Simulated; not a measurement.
# Pt4Sr2, r2SCAN: a self-consistent calculation at fixed positions

Program: an electronic-structure code (development build), plane waves with its own PAW datasets. The cell is a known structure type with other elements put in, at an estimated volume. It was generated, and needn't be a real material.

## Input

Lengths are in Å, energies in eV and positions fractional. Keys for the starting density, mixing and convergence are left out.

```yaml
crystal:
  lattice:
    - [0.0, 3.835819, 3.835819]
    - [3.835819, 0.0, 3.835819]
    - [3.835819, 3.835819, 0.0]
  atoms:
    - { symbol: Pt, position: [0.625, 0.625, 0.625] }
    - { symbol: Pt, position: [0.125, 0.625, 0.625] }
    - { symbol: Pt, position: [0.625, 0.625, 0.125] }
    - { symbol: Pt, position: [0.625, 0.125, 0.625] }
    - { symbol: Sr, position: [0.0, 0.0, 0.0] }
    - { symbol: Sr, position: [0.25, 0.25, 0.25] }
kpoints:
  mp_grid: { grid: [4, 4, 4], shift: [0.0, 0.0, 0.0] }
magnetization:
  spin_polarized: false
scf:
  occupations: { method: fermi_dirac }
  lower_state_search: "off"
hamiltonian:
  pseudopotentials: { kind: paw }
  xc: r2scan
basis:
  ecutwfc: 500
```

## Result

- Free energy: -57263.1299 eV per cell, -9543.8550 eV per atom (its zero depends on the PAW datasets)
- Energy extrapolated to zero smearing: -57263.0982 eV per cell
- Valence electrons: 92
- k-points at the start of the run: 8
- Spin: not polarised

Electrons near each atom are the smooth valence density's integral over a sphere (radii in Å: Pt 1.40, Sr 1.40). The spheres may overlap, only waves up to 11 Å⁻¹ are summed, and the values aren't ionic charges.

| Atom | Electrons |
|---|---|
| Pt 1 | 17.17 |
| Pt 2 | 17.17 |
| Pt 3 | 17.17 |
| Pt 4 | 17.17 |
| Sr 5 | 8.19 |
| Sr 6 | 8.19 |

Long-wave Fourier components of the smooth valence density, as its integral over the cell times exp(-iG·r), in electrons:

| h k l | d, Å | Re | Im |
|---|---|---|---|
| 0 1 0 | 4.429 | -13.4 | 13.4 |
| 1 0 0 | 4.429 | -13.4 | 13.4 |
| 1 1 1 | 4.429 | -13.4 | -13.4 |
| 0 0 1 | 4.429 | -13.4 | 13.4 |
| 0 1 -1 | 2.712 | 7.95 | 0.00 |
| 1 0 -1 | 2.712 | 7.95 | 0.00 |
| 1 1 2 | 2.712 | 7.95 | 0.00 |
| 1 2 1 | 2.712 | 7.95 | 0.00 |
| 1 -1 0 | 2.712 | 7.95 | 0.00 |
| 2 1 1 | 2.712 | 7.95 | 0.00 |
| 0 2 1 | 2.313 | 14.6 | 14.6 |
| 1 2 2 | 2.313 | 14.6 | -14.6 |
| 2 0 1 | 2.313 | 14.6 | 14.6 |
| 2 1 2 | 2.313 | 14.6 | -14.6 |

This state isn't known to be the ground state.
